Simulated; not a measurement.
# Sr3Pd3Sn9, a composed functional: a self-consistent calculation at fixed positions

Program: an electronic-structure code (development build), plane waves with its own PAW datasets. The cell is a slab in vacuum. It was generated, and needn't be a real material.

## Input

Lengths are in Å, energies in eV and positions fractional. Keys for the starting density, mixing and convergence are left out.

```yaml
crystal:
  lattice:
    - [4.805904, 0.0, 0.0]
    - [0.007605, 4.805147, 0.0]
    - [0.0, 0.0, 25.003232]
  atoms:
    - { symbol: Sr, position: [0.327324, 0.311599, 0.150914] }
    - { symbol: Sr, position: [0.812586, 0.802348, 0.373209] }
    - { symbol: Sr, position: [0.282224, 0.32539, 0.594665] }
    - { symbol: Pd, position: [0.830607, 0.848502, 0.085168] }
    - { symbol: Pd, position: [0.317381, 0.313438, 0.309803] }
    - { symbol: Pd, position: [0.830245, 0.818842, 0.533754] }
    - { symbol: Sn, position: [0.841639, 0.317026, 0.036959] }
    - { symbol: Sn, position: [0.319213, 0.803558, 0.260853] }
    - { symbol: Sn, position: [0.804963, 0.321837, 0.484206] }
    - { symbol: Sn, position: [0.324251, 0.83034, 0.041888] }
    - { symbol: Sn, position: [0.80129, 0.349321, 0.263216] }
    - { symbol: Sn, position: [0.329087, 0.819181, 0.487527] }
    - { symbol: Sn, position: [0.821057, 0.833121, 0.185151] }
    - { symbol: Sn, position: [0.303196, 0.339697, 0.410031] }
    - { symbol: Sn, position: [0.844395, 0.798756, 0.643477] }
kpoints:
  mp_grid: { grid: [4, 4, 1], shift: [0.0, 0.0, 0.0] }
magnetization:
  spin_polarized: false
scf:
  occupations: { method: fermi_dirac }
  lower_state_search: "off"
hamiltonian:
  pseudopotentials: { kind: paw }
  xc: { exchange: rpw86, correlation: pbe }
basis:
  ecutwfc: 420
```

## Result

- Free energy: -86465.0881 eV per cell, -5764.3392 eV per atom (its zero depends on the PAW datasets)
- Energy extrapolated to zero smearing: -86464.9157 eV per cell
- Valence electrons: 210
- k-points at the start of the run: 10
- Spin: not polarised

Electrons near each atom are the smooth valence density's integral over a sphere (radii in Å: Sr 1.40, Pd 1.40, Sn 1.40). The spheres may overlap, only waves up to 11 Å⁻¹ are summed, and the values aren't ionic charges.

| Atom | Electrons |
|---|---|
| Sr 1 | 8.02 |
| Sr 2 | 8.02 |
| Sr 3 | 7.99 |
| Pd 4 | 17.51 |
| Pd 5 | 17.47 |
| Pd 6 | 17.39 |
| Sn 7 | 12.20 |
| Sn 8 | 12.31 |
| Sn 9 | 12.30 |
| Sn 10 | 12.22 |
| Sn 11 | 12.32 |
| Sn 12 | 12.31 |
| Sn 13 | 12.37 |
| Sn 14 | 12.38 |
| Sn 15 | 12.14 |

Long-wave Fourier components of the smooth valence density, as its integral over the cell times exp(-iG·r), in electrons:

| h k l | d, Å | Re | Im |
|---|---|---|---|
| 0 0 1 | 25.003 | -35.6 | -77.6 |
| 0 0 2 | 12.502 | 28.8 | -33.5 |
| 0 0 3 | 8.334 | 2.02 | -1.59 |
| 0 0 4 | 6.251 | 22.7 | -35.1 |
| 0 0 5 | 5.001 | -22.0 | -36.0 |
| 1 0 0 | 4.806 | 12.1 | 15.4 |
| 0 1 0 | 4.805 | 6.47 | 17.9 |
| 1 0 1 | 4.720 | -6.26 | 13.7 |
| 1 0 -1 | 4.720 | 11.3 | -0.32 |
| 0 1 1 | 4.719 | -0.39 | 7.88 |
| 0 1 -1 | 4.719 | 18.8 | -0.72 |
| 1 0 2 | 4.486 | 40.6 | -5.26 |
| 1 0 -2 | 4.486 | -21.8 | 33.3 |
| 0 1 2 | 4.485 | 43.1 | -7.21 |

This state isn't known to be the ground state.
